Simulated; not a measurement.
# P2Sr2Ag2, a composed functional: a self-consistent calculation at fixed positions

Program: an electronic-structure code (development build), plane waves with its own PAW datasets. The cell is strained, with displaced atoms. It was generated, and needn't be a real material.

## Input

Lengths are in Å, energies in eV and positions fractional. Keys for the starting density, mixing and convergence are left out.

```yaml
crystal:
  lattice:
    - [4.393347, 0.006975, -0.098054]
    - [-2.190633, 3.84213, 0.104362]
    - [-0.183031, 0.119269, 8.501631]
  atoms:
    - { symbol: P, position: [0.321754, 0.684902, 0.270175] }
    - { symbol: P, position: [0.661293, 0.310664, 0.750385] }
    - { symbol: Sr, position: [0.997338, 0.987482, 0.019784] }
    - { symbol: Sr, position: [0.93829, 0.933687, 0.509209] }
    - { symbol: Ag, position: [0.304258, 0.637103, 0.757227] }
    - { symbol: Ag, position: [0.663861, 0.348157, 0.252382] }
kpoints:
  mp_grid: { grid: [5, 5, 2], shift: [0.0, 0.0, 0.5] }
magnetization:
  spin_polarized: false
scf:
  occupations: { method: fermi_dirac, width: 0.1285 }
  lower_state_search: "off"
hamiltonian:
  pseudopotentials: { kind: paw }
  xc: { exchange: b88, correlation: lda }
basis:
  ecutwfc: 420
```

## Result

- Free energy: -24078.0706 eV per cell, -4013.0118 eV per atom (its zero depends on the PAW datasets)
- Energy extrapolated to zero smearing: -24078.0585 eV per cell
- Valence electrons: 68
- k-points at the start of the run: 25
- Spin: not polarised

Electrons near each atom are the smooth valence density's integral over a sphere (radii in Å: P 1.39, Sr 1.40, Ag 1.40). The spheres may overlap, only waves up to 11 Å⁻¹ are summed, and the values aren't ionic charges.

| Atom | Electrons |
|---|---|
| P 1 | 4.60 |
| P 2 | 4.57 |
| Sr 3 | 8.03 |
| Sr 4 | 8.05 |
| Ag 5 | 18.22 |
| Ag 6 | 18.23 |

Long-wave Fourier components of the smooth valence density, as the integral over the cell of the density times exp(-iG·r), in electrons:

| h k l | d, Å | Re | Im |
|---|---|---|---|
| 0 0 1 | 8.493 | -0.08 | -0.54 |
| 0 0 2 | 4.246 | -24.2 | 0.32 |
| 0 1 0 | 3.844 | -8.91 | 2.04 |
| 1 0 0 | 3.819 | -3.82 | 0.95 |
| 1 -1 0 | 3.806 | -4.90 | -1.39 |
| 1 -1 -1 | 3.543 | 21.0 | 1.87 |
| 0 1 1 | 3.541 | -17.2 | -2.82 |
| 1 0 -1 | 3.515 | -20.3 | -4.38 |
| 0 1 -1 | 3.465 | 17.6 | -0.10 |
| 1 0 1 | 3.452 | 20.9 | -0.54 |
| 1 -1 1 | 3.407 | -20.9 | -1.21 |
| 1 -1 -2 | 2.911 | 23.0 | 2.98 |
| 0 1 2 | 2.891 | 24.1 | 0.25 |
| 1 0 -2 | 2.874 | 19.0 | 5.09 |

This state isn't known to be the ground state.
